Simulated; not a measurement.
# Rh3Hf, HSE06: a self-consistent calculation at fixed positions

Program: an electronic-structure code (development build), plane waves with its own PAW datasets. The cell is strained, with displaced atoms. It was generated, and needn't be a real material.

## Input

Lengths are in Å, energies in eV and positions fractional. Keys for the starting density, mixing and convergence are left out.

```yaml
crystal:
  lattice:
    - [3.866674, -0.009581, 0.000777]
    - [-0.009581, 4.041323, 0.03022]
    - [0.000777, 0.03022, 3.93698]
  atoms:
    - { symbol: Rh, position: [0.008252, 0.465769, 0.519383], spin: 1.0 }
    - { symbol: Rh, position: [0.444278, 0.992816, 0.538276], spin: 1.0 }
    - { symbol: Rh, position: [0.491642, 0.512062, 0.965272], spin: 1.0 }
    - { symbol: Hf, position: [0.971952, 0.002831, 0.976274] }
kpoints:
  mp_grid: { grid: [3, 3, 3], shift: [0, 0, 0] }
magnetization:
  spin_polarized: true
scf:
  occupations: { method: cold, width: 0.2791 }
hamiltonian:
  pseudopotentials: { kind: paw }
  xc: hse06
basis:
  ecutwfc: 420
```

## Result

The hybrid ran on the mesh above. Its free energy and density were then corrected to a 5×5×5 mesh, by adding the change that a PBE run showed between the two meshes.

- Free energy: -34938.3325 eV per cell, -8734.5831 eV per atom (its zero depends on the PAW datasets)
- Valence electrons: 77
- k-points at the start of the run: 14
- Spin: collinear
- Total spin moment of the cell: about 0.2 μB

Electrons near each atom are the smooth valence density's integral over a sphere (radii in Å: Rh 1.40, Hf 1.40). The spheres may overlap, only waves up to 11 Å⁻¹ are summed, and the values aren't ionic charges. The spin moments are the program's own, from other spheres that don't overlap.

| Atom | Electrons | Spin moment, μB |
|---|---|---|
| Rh 1 | 16.51 | 0.06 |
| Rh 2 | 16.56 | 0.04 |
| Rh 3 | 16.50 | 0.06 |
| Hf 4 | 24.17 | 0.01 |

Long-wave Fourier components of the smooth valence density, as its integral over the cell times exp(-iG·r), in electrons:

| h k l | d, Å | Re | Im |
|---|---|---|---|
| 0 1 0 | 4.041 | 7.61 | -1.59 |
| 0 0 1 | 3.937 | 7.18 | 10.5 |
| 1 0 0 | 3.867 | 7.66 | -2.21 |
| 0 1 1 | 2.841 | 6.62 | 3.74 |
| 1 -1 0 | 2.800 | 6.88 | 4.11 |
| 0 1 -1 | 2.799 | 6.49 | 0.64 |
| 1 1 0 | 2.787 | 7.16 | -3.19 |
| 1 0 1 | 2.759 | 5.99 | 5.41 |
| 1 0 -1 | 2.758 | 4.88 | 6.90 |
| 1 -1 -1 | 2.293 | 36.8 | 2.94 |
| 1 1 1 | 2.286 | 37.1 | 7.34 |
| 1 -1 1 | 2.271 | 35.8 | 4.85 |
| 1 1 -1 | 2.263 | 35.4 | 5.18 |
| 0 2 0 | 2.021 | 31.8 | 1.98 |

This state isn't known to be the ground state.
